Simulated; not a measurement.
# Sn2Ni4Cu2, LDA: a self-consistent calculation at fixed positions

Program: an electronic-structure code (development build), plane waves with its own PAW datasets. The cell is strained, with displaced atoms. It was generated, and needn't be a real material.

## Input

Lengths are in Å, energies in eV and positions fractional. Keys for the starting density, mixing and convergence are left out.

```yaml
crystal:
  lattice:
    - [-2.849262, 5.692896, 3.004036]
    - [2.98265, 0.0877, 2.962025]
    - [2.944059, 2.830701, 0.126291]
  atoms:
    - { symbol: Sn, position: [0.282332, 0.697235, 0.552712] }
    - { symbol: Sn, position: [0.765789, 0.296786, 0.483493] }
    - { symbol: Ni, position: [0.115064, 0.394867, 0.194047] }
    - { symbol: Ni, position: [0.637744, 0.869995, 0.199159] }
    - { symbol: Ni, position: [0.368699, 0.127051, 0.794319] }
    - { symbol: Ni, position: [0.908793, 0.613809, 0.749549] }
    - { symbol: Cu, position: [0.942781, 0.001407, 0.041295] }
    - { symbol: Cu, position: [0.489575, 0.418278, 0.026652] }
kpoints:
  mp_grid: { grid: [3, 5, 6], shift: [0.5, 0.0, 0.5] }
magnetization:
  spin_polarized: false
scf:
  occupations: { method: fermi_dirac }
  lower_state_search: "off"
hamiltonian:
  pseudopotentials: { kind: paw }
  xc: lda
basis:
  ecutwfc: 420
```

## Result

- Free energy: -47961.9117 eV per cell, -5995.2390 eV per atom (its zero depends on the PAW datasets)
- Energy extrapolated to zero smearing: -47961.8531 eV per cell
- Valence electrons: 138
- k-points at the start of the run: 45
- Spin: not polarised

Electrons near each atom are the smooth valence density's integral over a sphere (radii in Å: Sn 1.40, Ni 1.38, Cu 1.40). The spheres may overlap, only waves up to 11 Å⁻¹ are summed, and the values aren't ionic charges.

| Atom | Electrons |
|---|---|
| Sn 1 | 13.15 |
| Sn 2 | 12.92 |
| Ni 3 | 18.28 |
| Ni 4 | 18.53 |
| Ni 5 | 18.23 |
| Ni 6 | 18.22 |
| Cu 7 | 19.41 |
| Cu 8 | 19.08 |

Long-wave Fourier components of the smooth valence density, as the integral over the cell of the density times exp(-iG·r), in electrons:

| h k l | d, Å | Re | Im |
|---|---|---|---|
| 1 0 0 | 6.673 | 2.09 | 3.74 |
| 0 1 1 | 3.577 | 6.38 | -12.2 |
| 0 1 0 | 3.477 | -6.04 | -7.06 |
| 1 1 1 | 3.438 | -1.86 | 11.5 |
| 1 0 1 | 3.367 | 6.55 | 0.50 |
| 2 0 0 | 3.337 | 14.0 | 16.3 |
| 1 -1 0 | 3.299 | 7.29 | 1.94 |
| 0 0 1 | 3.243 | 25.8 | -3.40 |
| 1 -1 -1 | 2.929 | -10.0 | 10.9 |
| 1 1 0 | 2.905 | -13.0 | 13.9 |
| 2 0 1 | 2.814 | -9.66 | -0.32 |
| 2 1 1 | 2.712 | -3.11 | -0.20 |
| 2 -1 0 | 2.618 | -7.21 | 12.1 |
| 1 0 -1 | 2.610 | -9.59 | 1.13 |

This state isn't known to be the ground state. Spin polarisation was switched off, and a magnetic state may lie much lower.
